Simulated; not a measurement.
# Ni2Se4, r2SCAN: a self-consistent calculation at fixed positions

Program: an electronic-structure code (development build), plane waves with its own PAW datasets. The cell is a known structure type with other elements put in, at an estimated volume. It was generated, and needn't be a real material.

## Input

Lengths are in Å, energies in eV and positions fractional. Keys for the starting density, mixing and convergence are left out.

```yaml
crystal:
  lattice:
    - [3.572364, 0.0, 0.0]
    - [0.0, 4.956203, 0.0]
    - [0.0, 0.0, 5.81008]
  atoms:
    - { symbol: Ni, position: [0.0, 0.0, 0.0] }
    - { symbol: Ni, position: [0.5, 0.5, 0.5] }
    - { symbol: Se, position: [0.0, 0.22, 0.36] }
    - { symbol: Se, position: [0.5, 0.28, 0.86] }
    - { symbol: Se, position: [0.0, 0.78, 0.64] }
    - { symbol: Se, position: [0.5, 0.72, 0.14] }
kpoints:
  mp_grid: { grid: [5, 4, 3], shift: [0.0, 0.5, 0.5] }
magnetization:
  spin_polarized: false
scf:
  occupations: { method: gaussian, width: 0.1335 }
  lower_state_search: "off"
hamiltonian:
  pseudopotentials: { kind: paw }
  xc: r2scan
basis:
  ecutwfc: 500
```

## Result

- Free energy: -33604.4580 eV per cell, -5600.7430 eV per atom (its zero depends on the PAW datasets)
- Energy extrapolated to zero smearing: -33604.4433 eV per cell
- Valence electrons: 100
- k-points at the start of the run: 12
- Spin: not polarised

Electrons near each atom are the smooth valence density's integral over a sphere (radii in Å: Ni 1.38, Se 1.40). The spheres may overlap, only waves up to 11 Å⁻¹ are summed, and the values aren't ionic charges.

| Atom | Electrons |
|---|---|
| Ni 1 | 17.99 |
| Ni 2 | 17.99 |
| Se 3 | 15.04 |
| Se 4 | 15.04 |
| Se 5 | 15.04 |
| Se 6 | 15.04 |

Long-wave Fourier components of the smooth valence density, as its integral over the cell times exp(-iG·r), in electrons:

| h k l | d, Å | Re | Im |
|---|---|---|---|
| 0 1 1 | 3.771 | 24.0 | 0.00 |
| 0 1 -1 | 3.771 | 24.0 | 0.00 |
| 1 0 1 | 3.043 | -0.43 | 0.00 |
| 1 0 -1 | 3.043 | -0.43 | 0.00 |
| 0 0 2 | 2.905 | 18.9 | 0.00 |
| 1 1 0 | 2.898 | 34.8 | 0.00 |
| 1 -1 0 | 2.898 | 34.8 | 0.00 |
| 1 1 1 | 2.593 | -29.6 | 0.00 |
| 1 1 -1 | 2.593 | 29.6 | 0.00 |
| 1 -1 1 | 2.593 | 29.6 | 0.00 |
| 1 -1 -1 | 2.593 | -29.6 | 0.00 |
| 0 1 2 | 2.506 | 36.8 | 0.00 |
| 0 1 -2 | 2.506 | -36.8 | 0.00 |
| 0 2 0 | 2.478 | -10.8 | 0.00 |

This state isn't known to be the ground state.
